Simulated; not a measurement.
# Fe2O2H2, a composed functional: a self-consistent calculation at fixed positions

Program: an electronic-structure code (development build), plane waves with its own PAW datasets. The cell is a known structure type with other elements put in, at an estimated volume. It was generated, and needn't be a real material.

## Input

Lengths are in Å, energies in eV and positions fractional. Keys for the starting density, mixing and convergence are left out.

```yaml
crystal:
  lattice:
    - [3.121038, 0.0, 0.0]
    - [0.0, 2.746514, 0.0]
    - [0.0, 0.0, 6.366918]
  atoms:
    - { symbol: Fe, position: [0.0, 0.5, 0.097], spin: 4.0 }
    - { symbol: Fe, position: [0.5, 0.0, 0.903], spin: 4.0 }
    - { symbol: O, position: [0.0, 0.0, 0.917] }
    - { symbol: O, position: [0.5, 0.5, 0.083] }
    - { symbol: H, position: [0.0, 0.0, 0.305] }
    - { symbol: H, position: [0.5, 0.5, 0.695] }
kpoints:
  mp_grid: { grid: [6, 7, 3], shift: [0, 0, 0] }
magnetization:
  spin_polarized: true
scf:
  occupations: { method: fermi_dirac }
hamiltonian:
  pseudopotentials: { kind: paw }
  xc:
    exchange: hjs_pbesol
    correlation: pbesol
    exx: { coeff: 0.168, omega: 0.194 }
basis:
  ecutwfc: 420
```

## Result

- Free energy: -10053.7754 eV per cell, -1675.6292 eV per atom (its zero depends on the PAW datasets)
- Energy extrapolated to zero smearing: -10053.7474 eV per cell
- Valence electrons: 46
- k-points at the start of the run: 32
- Spin: collinear
- Total spin moment of the cell: about -2.0 μB

Electrons near each atom are the smooth valence density's integral over a sphere (radii in Å: Fe 1.40, O 0.95, H 0.66). The spheres may overlap, only waves up to 11 Å⁻¹ are summed, and the values aren't ionic charges. The spin moments are the program's own, from other spheres that don't overlap.

| Atom | Electrons | Spin moment, μB |
|---|---|---|
| Fe 1 | 19.66 | -0.75 |
| Fe 2 | 19.66 | -0.75 |
| O 3 | 6.40 | -0.12 |
| O 4 | 6.40 | -0.12 |
| H 5 | 0.59 | 0.01 |
| H 6 | 0.59 | 0.01 |

Long-wave Fourier components of the smooth valence density, as its integral over the cell times exp(-iG·r), in electrons:

| h k l | d, Å | Re | Im |
|---|---|---|---|
| 0 0 1 | 6.367 | 33.0 | 0.00 |
| 0 0 2 | 3.183 | 11.5 | 0.00 |
| 1 0 1 | 2.802 | 0.00 | -9.57 |
| 1 0 -1 | 2.802 | 0.00 | 9.57 |
| 0 1 1 | 2.522 | 0.00 | 14.5 |
| 0 1 -1 | 2.522 | 0.00 | -14.5 |
| 1 0 2 | 2.229 | 0.00 | -10.9 |
| 1 0 -2 | 2.229 | 0.00 | 10.9 |
| 0 0 3 | 2.122 | -3.70 | 0.00 |
| 0 1 2 | 2.079 | 0.00 | 22.4 |
| 0 1 -2 | 2.079 | 0.00 | -22.4 |
| 1 1 0 | 2.062 | -10.2 | 0.00 |
| 1 -1 0 | 2.062 | -10.2 | 0.00 |
| 1 1 1 | 1.962 | -8.62 | 0.00 |

This state isn't known to be the ground state.
